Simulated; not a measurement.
# LaRh3B, a composed functional: a self-consistent calculation at fixed positions

Program: an electronic-structure code (development build), plane waves with its own PAW datasets. The cell matches entry 1511210 of the Crystallography Open Database, at 0.973 times its volume per atom.

## Input

Lengths are in Å, energies in eV and positions fractional. Keys for the starting density, mixing and convergence are left out.

```yaml
crystal:
  lattice:
    - [4.217724, 0.0, 0.0]
    - [0.0, 4.217724, 0.0]
    - [0.0, 0.0, 4.217724]
  atoms:
    - { symbol: La, position: [0.0, 0.0, 0.0] }
    - { symbol: Rh, position: [0.0, 0.5, 0.5] }
    - { symbol: Rh, position: [0.5, 0.0, 0.5] }
    - { symbol: Rh, position: [0.5, 0.5, 0.0] }
    - { symbol: B, position: [0.5, 0.5, 0.5] }
kpoints:
  mp_grid: { grid: [3, 3, 3], shift: [0, 0, 0] }
magnetization:
  spin_polarized: false
scf:
  occupations: { method: gaussian, width: 0.0329 }
hamiltonian:
  pseudopotentials: { kind: paw }
  xc: { exchange: pbesol, correlation: pbesol, exx: { coeff: 0.397 } }
basis:
  ecutwfc: 420
```

## Result

The hybrid ran on the mesh above. Its free energy and density were then corrected to a 4×4×4 mesh, by adding the change that a PBEsol run showed between the two meshes.

- Free energy: -25474.4561 eV per cell, -5094.8912 eV per atom (its zero depends on the PAW datasets)
- Valence electrons: 65
- k-points at the start of the run: 4
- Spin: not polarised

Electrons near each atom are the smooth valence density's integral over a sphere (radii in Å: La 1.40, Rh 1.40, B 1.15). The spheres may overlap, only waves up to 11 Å⁻¹ are summed, and the values aren't ionic charges.

| Atom | Electrons |
|---|---|
| La 1 | 8.29 |
| Rh 2 | 16.56 |
| Rh 3 | 16.56 |
| Rh 4 | 16.56 |
| B 5 | 3.30 |

Long-wave Fourier components of the smooth valence density, as its integral over the cell times exp(-iG·r), in electrons:

| h k l | d, Å | Re | Im |
|---|---|---|---|
| 0 0 1 | 4.218 | -9.02 | 0.00 |
| 0 1 0 | 4.218 | -9.02 | 0.00 |
| 1 0 0 | 4.218 | -9.02 | 0.00 |
| 0 1 1 | 2.982 | -5.51 | 0.00 |
| 0 1 -1 | 2.982 | -5.51 | 0.00 |
| 1 0 1 | 2.982 | -5.51 | 0.00 |
| 1 0 -1 | 2.982 | -5.51 | 0.00 |
| 1 1 0 | 2.982 | -5.51 | 0.00 |
| 1 -1 0 | 2.982 | -5.51 | 0.00 |
| 1 1 1 | 2.435 | 27.8 | 0.00 |
| 1 1 -1 | 2.435 | 27.8 | 0.00 |
| 1 -1 1 | 2.435 | 27.8 | 0.00 |
| 1 -1 -1 | 2.435 | 27.8 | 0.00 |
| 0 0 2 | 2.109 | 23.8 | 0.00 |

This state isn't known to be the ground state.
